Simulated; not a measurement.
# Cs2Pb2F6, a composed functional: a self-consistent calculation at fixed positions

Program: an electronic-structure code (development build), plane waves with its own PAW datasets. The cell is strained, with displaced atoms. It was generated, and needn't be a real material.

## Input

Lengths are in Å, energies in eV and positions fractional. Keys for the starting density, mixing and convergence are left out.

```yaml
crystal:
  lattice:
    - [3.812137, 2.024516, 5.370126]
    - [-3.440951, 1.821406, 5.208282]
    - [0.009694, -4.012342, 5.350441]
  atoms:
    - { symbol: Cs, position: [0.252977, 0.232509, 0.218457] }
    - { symbol: Cs, position: [0.722011, 0.754907, 0.753652] }
    - { symbol: Pb, position: [0.981846, 0.99468, 0.985942] }
    - { symbol: Pb, position: [0.478457, 0.484194, 0.511272] }
    - { symbol: F, position: [0.798725, 0.67778, 0.280003] }
    - { symbol: F, position: [0.282181, 0.779952, 0.687044] }
    - { symbol: F, position: [0.684103, 0.274295, 0.775655] }
    - { symbol: F, position: [0.782664, 0.197061, 0.282122] }
    - { symbol: F, position: [0.177692, 0.273945, 0.791848] }
    - { symbol: F, position: [0.291912, 0.775796, 0.187866] }
kpoints:
  mp_grid: { grid: [3, 3, 3], shift: [0.5, 0.0, 0.5] }
magnetization:
  spin_polarized: false
scf:
  occupations: { method: fermi_dirac }
  lower_state_search: "off"
hamiltonian:
  pseudopotentials: { kind: paw }
  xc: { exchange: pbe, correlation: pbe }
basis:
  ecutwfc: 420
```

## Result

- Free energy: -40012.6997 eV per cell, -4001.2700 eV per atom (its zero depends on the PAW datasets)
- Energy extrapolated to zero smearing: -40012.6997 eV per cell
- Valence electrons: 88
- k-points at the start of the run: 14
- Spin: not polarised

Electrons near each atom are the smooth valence density's integral over a sphere (radii in Å: Cs 1.40, Pb 1.40, F 0.96). The spheres may overlap, only waves up to 11 Å⁻¹ are summed, and the values aren't ionic charges.

| Atom | Electrons |
|---|---|
| Cs 1 | 6.69 |
| Cs 2 | 6.69 |
| Pb 3 | 11.81 |
| Pb 4 | 11.81 |
| F 5 | 6.66 |
| F 6 | 6.67 |
| F 7 | 6.67 |
| F 8 | 6.65 |
| F 9 | 6.69 |
| F 10 | 6.65 |

Long-wave Fourier components of the smooth valence density, as the integral over the cell of the density times exp(-iG·r), in electrons:

| h k l | d, Å | Re | Im |
|---|---|---|---|
| 1 0 0 | 5.953 | -0.68 | -0.29 |
| 0 0 1 | 5.596 | 1.54 | 1.71 |
| 0 1 0 | 5.541 | 0.48 | -1.02 |
| 1 1 1 | 5.304 | -2.04 | 0.54 |
| 1 0 1 | 4.924 | 21.3 | -4.76 |
| 0 1 1 | 4.891 | 21.8 | -3.43 |
| 1 1 0 | 4.702 | 21.3 | -2.91 |
| 1 -1 0 | 3.619 | 12.6 | 1.15 |
| 1 0 -1 | 3.557 | 13.3 | 1.68 |
| 2 1 1 | 3.416 | 13.1 | 2.81 |
| 0 1 -1 | 3.386 | 12.5 | -0.80 |
| 1 1 2 | 3.338 | 11.9 | 0.58 |
| 1 2 1 | 3.245 | 11.3 | 2.46 |
| 1 -1 -1 | 3.094 | 3.12 | -0.79 |

This state isn't known to be the ground state.
